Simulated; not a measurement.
# Pr2Ca, PBE: a self-consistent calculation at fixed positions

Program: an electronic-structure code (development build), plane waves with its own PAW datasets. The cell is a known structure type with other elements put in, then strained and with its atoms displaced. It was generated, and needn't be a real material.

## Input

Lengths are in Å, energies in eV and positions fractional. Keys for the starting density, mixing and convergence are left out.

```yaml
crystal:
  lattice:
    - [0.073308, 4.827861, -0.039652]
    - [4.74523, 0.073308, -0.090969]
    - [2.515177, 2.496747, -5.983554]
  atoms:
    - { symbol: Pr, position: [0.777507, 0.238464, 0.520917] }
    - { symbol: Pr, position: [0.235255, 0.670655, 0.539638] }
    - { symbol: Ca, position: [0.006108, 0.957001, 0.063699] }
kpoints:
  mp_grid: { grid: [4, 4, 3], shift: [0.5, 0.0, 0.0] }
magnetization:
  spin_polarized: false
scf:
  occupations: { method: fermi_dirac }
  lower_state_search: "off"
hamiltonian:
  pseudopotentials: { kind: paw }
  xc: pbe
basis:
  ecutwfc: 420
```

## Result

- Free energy: -15682.9091 eV per cell, -5227.6364 eV per atom (its zero depends on the PAW datasets)
- Energy extrapolated to zero smearing: -15682.4155 eV per cell
- Valence electrons: 36
- k-points at the start of the run: 24
- Spin: not polarised

Electrons near each atom are the smooth valence density's integral over a sphere (radii in Å: Pr 1.40, Ca 1.40). The spheres may overlap, only waves up to 11 Å⁻¹ are summed, and the values aren't ionic charges.

| Atom | Electrons |
|---|---|
| Pr 1 | 10.49 |
| Pr 2 | 10.49 |
| Ca 3 | 8.35 |

Long-wave Fourier components of the smooth valence density, as its integral over the cell times exp(-iG·r), in electrons:

| h k l | d, Å | Re | Im |
|---|---|---|---|
| 0 0 1 | 5.915 | -12.4 | 0.61 |
| 1 0 1 | 4.492 | 5.25 | -2.78 |
| 0 1 1 | 4.458 | 9.78 | -0.69 |
| 1 0 0 | 4.445 | 9.42 | -0.36 |
| 0 1 0 | 4.346 | 3.35 | 0.89 |
| 1 1 1 | 3.434 | -6.26 | -1.71 |
| 1 -1 0 | 3.332 | -5.96 | 2.12 |
| 0 1 2 | 3.088 | 3.56 | -2.70 |
| 1 0 2 | 3.076 | 3.83 | -4.18 |
| 1 0 -1 | 3.031 | 2.87 | 1.63 |
| 1 1 2 | 3.019 | 15.5 | -4.48 |
| 0 1 -1 | 2.978 | 6.84 | 4.72 |
| 0 0 2 | 2.957 | 14.1 | -7.99 |
| 1 1 0 | 2.923 | 15.1 | 3.71 |

This state isn't known to be the ground state.
